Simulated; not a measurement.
# Sb2Se4Sn, PBE: a self-consistent calculation at fixed positions

Program: an electronic-structure code (development build), plane waves with its own PAW datasets. The cell is a known structure type with other elements put in, at an estimated volume. It was generated, and needn't be a real material.

## Input

Lengths are in Å, energies in eV and positions fractional. Keys for the starting density, mixing and convergence are left out.

```yaml
crystal:
  lattice:
    - [4.152532, 0.0, 0.0]
    - [-2.076266, 3.596199, 0.0]
    - [-2.076266, 1.198733, 13.392158]
  atoms:
    - { symbol: Sb, position: [0.432, 0.568, 0.296] }
    - { symbol: Sb, position: [0.568, 0.432, 0.704] }
    - { symbol: Se, position: [0.146, 0.854, 0.438] }
    - { symbol: Se, position: [0.854, 0.146, 0.562] }
    - { symbol: Sn, position: [0.0, 0.0, 0.0] }
    - { symbol: Se, position: [0.284, 0.716, 0.852] }
    - { symbol: Se, position: [0.716, 0.284, 0.148] }
kpoints:
  mp_grid: { grid: [5, 5, 2], shift: [0.0, 0.0, 0.5] }
magnetization:
  spin_polarized: false
scf:
  occupations: { method: gaussian, width: 0.0439 }
  lower_state_search: "off"
hamiltonian:
  pseudopotentials: { kind: paw }
  xc: pbe
basis:
  ecutwfc: 420
```

## Result

- Free energy: -40870.4712 eV per cell, -5838.6387 eV per atom (its zero depends on the PAW datasets)
- Energy extrapolated to zero smearing: -40870.4712 eV per cell
- Valence electrons: 108
- k-points at the start of the run: 15
- Spin: not polarised

Electrons near each atom are the smooth valence density's integral over a sphere (radii in Å: Sb 1.40, Se 1.40, Sn 1.40). The spheres may overlap, only waves up to 11 Å⁻¹ are summed, and the values aren't ionic charges.

| Atom | Electrons |
|---|---|
| Sb 1 | 12.80 |
| Sb 2 | 12.80 |
| Se 3 | 14.77 |
| Se 4 | 14.77 |
| Sn 5 | 11.99 |
| Se 6 | 14.84 |
| Se 7 | 14.84 |

Long-wave Fourier components of the smooth valence density, as the integral over the cell of the density times exp(-iG·r), in electrons:

| h k l | d, Å | Re | Im |
|---|---|---|---|
| 0 0 1 | 13.392 | -4.98 | 0.00 |
| 0 0 2 | 6.696 | 2.68 | 0.00 |
| 0 0 3 | 4.464 | -7.40 | 0.00 |
| 0 1 0 | 3.582 | 0.53 | 0.00 |
| 1 0 0 | 3.582 | 0.53 | 0.00 |
| 1 -1 -1 | 3.582 | 0.53 | 0.00 |
| 0 1 1 | 3.540 | -5.77 | 0.00 |
| 1 0 -1 | 3.540 | -5.77 | 0.00 |
| 1 -1 0 | 3.540 | -5.77 | 0.00 |
| 0 1 -1 | 3.386 | 1.44 | 0.00 |
| 1 0 1 | 3.386 | 1.44 | 0.00 |
| 1 -1 -2 | 3.386 | 1.44 | 0.00 |
| 0 0 4 | 3.348 | -2.91 | 0.00 |
| 0 1 2 | 3.283 | -4.28 | 0.00 |

This state isn't known to be the ground state.
